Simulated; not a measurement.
# VK3O8C, r2SCAN: a self-consistent calculation at fixed positions

Program: an electronic-structure code (development build), plane waves with its own PAW datasets. The cell is strained, with displaced atoms. It was generated, and needn't be a real material.

## Input

Lengths are in Å, energies in eV and positions fractional. Keys for the starting density, mixing and convergence are left out.

```yaml
crystal:
  lattice:
    - [4.608129, 4.75417, -0.00799]
    - [4.621263, -4.766884, -0.002638]
    - [3.124576, -0.001589, -4.822331]
  atoms:
    - { symbol: V, position: [0.412612, 0.416144, 0.796984] }
    - { symbol: K, position: [0.00792, 0.004975, 0.7155] }
    - { symbol: K, position: [0.765753, 0.331279, 0.160433] }
    - { symbol: K, position: [0.336866, 0.769457, 0.154741] }
    - { symbol: O, position: [0.299457, 0.310332, 0.140727] }
    - { symbol: O, position: [0.658362, 0.666911, 0.730457] }
    - { symbol: O, position: [0.660368, 0.665098, 0.336381] }
    - { symbol: O, position: [0.919294, 0.921265, 0.311534] }
    - { symbol: O, position: [0.437521, 0.158067, 0.707656] }
    - { symbol: O, position: [0.160614, 0.444379, 0.703875] }
    - { symbol: O, position: [0.650918, 0.232094, 0.725881] }
    - { symbol: O, position: [0.229188, 0.649999, 0.727982] }
    - { symbol: C, position: [0.758146, 0.749677, 0.444719] }
kpoints:
  mp_grid: { grid: [3, 3, 4], shift: [0.0, 0.0, 0.0] }
magnetization:
  spin_polarized: false
scf:
  occupations: { method: tetrahedron }
  lower_state_search: "off"
hamiltonian:
  pseudopotentials: { kind: paw }
  xc: r2scan
basis:
  ecutwfc: 500
```

## Result

- Free energy: -12346.8593 eV per cell, -949.7584 eV per atom (its zero depends on the PAW datasets)
- Valence electrons: 92
- k-points at the start of the run: 19
- Spin: not polarised

Electrons near each atom are the smooth valence density's integral over a sphere (radii in Å: V 1.40, K 1.40, O 0.95, C 1.06). The spheres may overlap, only waves up to 11 Å⁻¹ are summed, and the values aren't ionic charges.

| Atom | Electrons |
|---|---|
| V 1 | 13.55 |
| K 2 | 7.81 |
| K 3 | 7.83 |
| K 4 | 7.83 |
| O 5 | 5.67 |
| O 6 | 5.85 |
| O 7 | 5.95 |
| O 8 | 5.93 |
| O 9 | 5.60 |
| O 10 | 5.65 |
| O 11 | 5.58 |
| O 12 | 5.63 |
| C 13 | 5.60 |

Long-wave Fourier components of the smooth valence density, as the integral over the cell of the density times exp(-iG·r), in electrons:

| h k l | d, Å | Re | Im |
|---|---|---|---|
| 0 1 0 | 6.014 | -12.6 | -2.13 |
| 1 0 0 | 5.997 | -12.6 | -2.89 |
| 0 1 1 | 4.906 | 5.95 | -16.4 |
| 1 0 1 | 4.902 | 6.64 | -16.8 |
| 0 0 1 | 4.819 | -0.20 | 16.5 |
| 1 -1 0 | 4.761 | 17.9 | 0.83 |
| 1 1 1 | 4.410 | -12.6 | 1.64 |
| 1 1 0 | 3.870 | 11.4 | 11.8 |
| 1 -1 1 | 3.389 | -6.30 | 4.38 |
| 1 -1 -1 | 3.385 | -6.60 | -3.78 |
| 0 2 1 | 3.239 | 7.68 | 21.8 |
| 2 0 1 | 3.232 | 7.09 | 21.4 |
| 0 1 -1 | 3.164 | -14.0 | -0.44 |
| 1 0 -1 | 3.160 | -14.9 | -0.70 |

This state isn't known to be the ground state.
